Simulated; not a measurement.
# AlHg2, PBE: a self-consistent calculation at fixed positions

Program: an electronic-structure code (development build), plane waves with its own PAW datasets. The cell is a known structure type with other elements put in, then strained and with its atoms displaced. It was generated, and needn't be a real material.

## Input

Lengths are in Å, energies in eV and positions fractional. Keys for the starting density, mixing and convergence are left out.

```yaml
crystal:
  lattice:
    - [4.419757, 0.005977, 0.038917]
    - [0.005977, 4.44534, 0.021236]
    - [0.025637, 0.01399, 2.9326]
  atoms:
    - { symbol: Al, position: [0.930592, 0.00605, 0.047189] }
    - { symbol: Hg, position: [0.060023, 0.491279, 0.4507] }
    - { symbol: Hg, position: [0.499707, 0.98411, 0.516931] }
kpoints:
  mp_grid: { grid: [4, 4, 6], shift: [0.0, 0.5, 0.0] }
magnetization:
  spin_polarized: false
scf:
  occupations: { method: fermi_dirac }
  lower_state_search: "off"
hamiltonian:
  pseudopotentials: { kind: paw }
  xc: pbe
basis:
  ecutwfc: 420
```

## Result

- Free energy: -28162.9861 eV per cell, -9387.6620 eV per atom (its zero depends on the PAW datasets)
- Energy extrapolated to zero smearing: -28162.9683 eV per cell
- Valence electrons: 43
- k-points at the start of the run: 48
- Spin: not polarised

Electrons near each atom are the smooth valence density's integral over a sphere (radii in Å: Al 1.40, Hg 1.40). The spheres may overlap, only waves up to 11 Å⁻¹ are summed, and the values aren't ionic charges.

| Atom | Electrons |
|---|---|
| Al 1 | 2.56 |
| Hg 2 | 18.79 |
| Hg 3 | 18.89 |

Long-wave Fourier components of the smooth valence density, as its integral over the cell times exp(-iG·r), in electrons:

| h k l | d, Å | Re | Im |
|---|---|---|---|
| 0 1 0 | 4.445 | 1.34 | 0.65 |
| 1 0 0 | 4.419 | 0.16 | -5.23 |
| 1 1 0 | 3.138 | -24.6 | 3.05 |
| 1 -1 0 | 3.130 | -24.1 | 6.99 |
| 0 0 1 | 2.932 | -23.4 | -2.60 |
| 1 0 1 | 2.463 | 0.02 | -0.43 |
| 0 1 1 | 2.458 | -0.62 | 3.68 |
| 0 1 -1 | 2.437 | -0.08 | -4.59 |
| 1 0 -1 | 2.424 | 2.22 | 7.51 |
| 0 2 0 | 2.223 | 17.8 | 2.78 |
| 2 0 0 | 2.210 | 15.4 | -6.21 |
| 1 1 1 | 2.163 | 17.3 | -0.16 |
| 1 -1 1 | 2.146 | 16.8 | -2.80 |
| 1 -1 -1 | 2.134 | 14.7 | -5.75 |

This state isn't known to be the ground state.
